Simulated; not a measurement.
# FeInCo2Cd2I4, r2SCAN: a self-consistent calculation at fixed positions

Program: an electronic-structure code (development build), plane waves with its own PAW datasets. The cell is a stack of two films. It was generated, and needn't be a real material.

## Input

Lengths are in Å, energies in eV and positions fractional. Keys for the starting density, mixing and convergence are left out.

```yaml
crystal:
  lattice:
    - [4.036998, 0.00153, -0.001129]
    - [2.017173, -3.49345, 0.000625]
    - [-0.005054, -0.006148, 17.990285]
  atoms:
    - { symbol: Fe, position: [0.571538, 0.994351, 0.069091], spin: 4.0 }
    - { symbol: In, position: [0.249358, 0.648693, 0.149365], spin: 0.0 }
    - { symbol: Co, position: [0.870224, 0.331896, 0.100382], spin: 3.0 }
    - { symbol: Co, position: [0.259544, 0.68396, 0.026702], spin: 3.0 }
    - { symbol: Cd, position: [0.286083, 0.188251, 0.252229], spin: 0.0 }
    - { symbol: Cd, position: [0.27719, 0.165184, 0.637616], spin: 0.0 }
    - { symbol: I, position: [0.599404, 0.553795, 0.343259], spin: 0.0 }
    - { symbol: I, position: [0.604449, 0.519931, 0.728893], spin: 0.0 }
    - { symbol: I, position: [0.964838, 0.796198, 0.529319], spin: 0.0 }
    - { symbol: I, position: [0.925578, 0.82744, 0.931012], spin: 0.0 }
kpoints:
  mp_grid: { grid: [5, 5, 1], shift: [0.5, 0.0, 0.5] }
magnetization:
  spin_polarized: true
scf:
  occupations: { method: fermi_dirac }
hamiltonian:
  pseudopotentials: { kind: paw }
  xc: r2scan
basis:
  ecutwfc: 500
```

## Result

- Free energy: -67008.0152 eV per cell, -6700.8015 eV per atom (its zero depends on the PAW datasets)
- Energy extrapolated to zero smearing: -67007.9719 eV per cell
- Valence electrons: 171
- k-points at the start of the run: 13
- Spin: collinear
- Total spin moment of the cell: about 6.0 μB

Electrons near each atom are the smooth valence density's integral over a sphere (radii in Å: Fe 1.40, In 1.40, Co 1.39, Cd 1.40, I 1.40). The spheres may overlap, only waves up to 11 Å⁻¹ are summed, and the values aren't ionic charges. The spin moments are the program's own, from other spheres that don't overlap.

| Atom | Electrons | Spin moment, μB |
|---|---|---|
| Fe 1 | 15.87 | 2.91 |
| In 2 | 12.09 | -0.02 |
| Co 3 | 17.04 | 1.54 |
| Co 4 | 17.52 | 1.50 |
| Cd 5 | 18.84 | 0.01 |
| Cd 6 | 18.64 | 0.00 |
| I 7 | 15.17 | 0.01 |
| I 8 | 15.16 | 0.00 |
| I 9 | 15.11 | 0.00 |
| I 10 | 15.40 | 0.06 |

Long-wave Fourier components of the smooth valence density, as its integral over the cell times exp(-iG·r), in electrons:

| h k l | d, Å | Re | Im |
|---|---|---|---|
| 0 0 1 | 17.990 | 26.3 | -21.7 |
| 0 0 2 | 8.995 | 8.43 | -45.5 |
| 0 0 3 | 5.997 | 29.4 | -7.31 |
| 0 0 4 | 4.498 | -0.27 | -19.8 |
| 0 0 5 | 3.598 | -30.4 | -0.91 |
| 1 0 0 | 3.497 | -5.32 | -14.4 |
| 1 1 0 | 3.494 | -0.36 | -0.39 |
| 0 1 0 | 3.494 | -5.42 | 7.80 |
| 1 0 -1 | 3.433 | 11.2 | -4.04 |
| 1 0 1 | 3.432 | -5.30 | 7.34 |
| 0 1 1 | 3.431 | -6.07 | 15.9 |
| 1 1 -1 | 3.430 | 19.0 | 8.74 |
| 1 1 1 | 3.430 | 7.67 | 11.9 |
| 0 1 -1 | 3.430 | 9.07 | 7.06 |

This state isn't known to be the ground state.
